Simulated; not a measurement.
# La2S2O2Ag2, LDA: a self-consistent calculation at fixed positions

Program: an electronic-structure code (development build), plane waves with its own PAW datasets. The cell matches entry 1509432 of the Crystallography Open Database, at 0.989 times its volume per atom.

## Input

Lengths are in Å, energies in eV and positions fractional. Keys for the starting density, mixing and convergence are left out.

```yaml
crystal:
  lattice:
    - [4.05241717, 0.0, 0.0]
    - [0.0, 4.05241717, 0.0]
    - [0.0, 0.0, 9.03050326]
  atoms:
    - { symbol: La, position: [0.25, 0.25, 0.13612] }
    - { symbol: La, position: [0.75, 0.75, 0.86388] }
    - { symbol: S, position: [0.25, 0.25, 0.69432] }
    - { symbol: S, position: [0.75, 0.75, 0.30568] }
    - { symbol: O, position: [0.75, 0.25, 0.0] }
    - { symbol: O, position: [0.25, 0.75, 0.0] }
    - { symbol: Ag, position: [0.75, 0.25, 0.5] }
    - { symbol: Ag, position: [0.25, 0.75, 0.5] }
kpoints:
  mp_grid: { grid: [5, 5, 2], shift: [0.0, 0.0, 0.0] }
magnetization:
  spin_polarized: false
scf:
  occupations: { method: fermi_dirac, width: 0.0423 }
  lower_state_search: "off"
hamiltonian:
  pseudopotentials: { kind: paw }
  xc: lda
basis:
  ecutwfc: 420
```

## Result

- Free energy: -29929.4742 eV per cell, -3741.1843 eV per atom (its zero depends on the PAW datasets)
- Energy extrapolated to zero smearing: -29929.4742 eV per cell
- Valence electrons: 84
- k-points at the start of the run: 12
- Spin: not polarised

Electrons near each atom are the smooth valence density's integral over a sphere (radii in Å: La 1.40, S 1.32, O 0.95, Ag 1.40). The spheres may overlap, only waves up to 11 Å⁻¹ are summed, and the values aren't ionic charges.

| Atom | Electrons |
|---|---|
| La 1 | 8.28 |
| La 2 | 8.28 |
| S 3 | 5.27 |
| S 4 | 5.27 |
| O 5 | 5.69 |
| O 6 | 5.69 |
| Ag 7 | 18.08 |
| Ag 8 | 18.08 |

Long-wave Fourier components of the smooth valence density, as its integral over the cell times exp(-iG·r), in electrons:

| h k l | d, Å | Re | Im |
|---|---|---|---|
| 0 0 1 | 9.030 | -15.5 | 0.00 |
| 0 0 2 | 4.515 | 33.8 | 0.00 |
| 0 1 1 | 3.697 | -1.56 | 0.00 |
| 0 1 -1 | 3.697 | 1.56 | 0.00 |
| 1 0 1 | 3.697 | -1.56 | 0.00 |
| 1 0 -1 | 3.697 | 1.56 | 0.00 |
| 0 1 2 | 3.016 | -11.5 | 0.00 |
| 0 1 -2 | 3.016 | 11.5 | 0.00 |
| 1 0 2 | 3.016 | -11.5 | 0.00 |
| 1 0 -2 | 3.016 | 11.5 | 0.00 |
| 0 0 3 | 3.010 | -18.5 | 0.00 |
| 1 1 0 | 2.865 | 21.0 | 0.00 |
| 1 -1 0 | 2.865 | -21.0 | 0.00 |
| 1 1 1 | 2.731 | -18.0 | 0.00 |

This state isn't known to be the ground state.
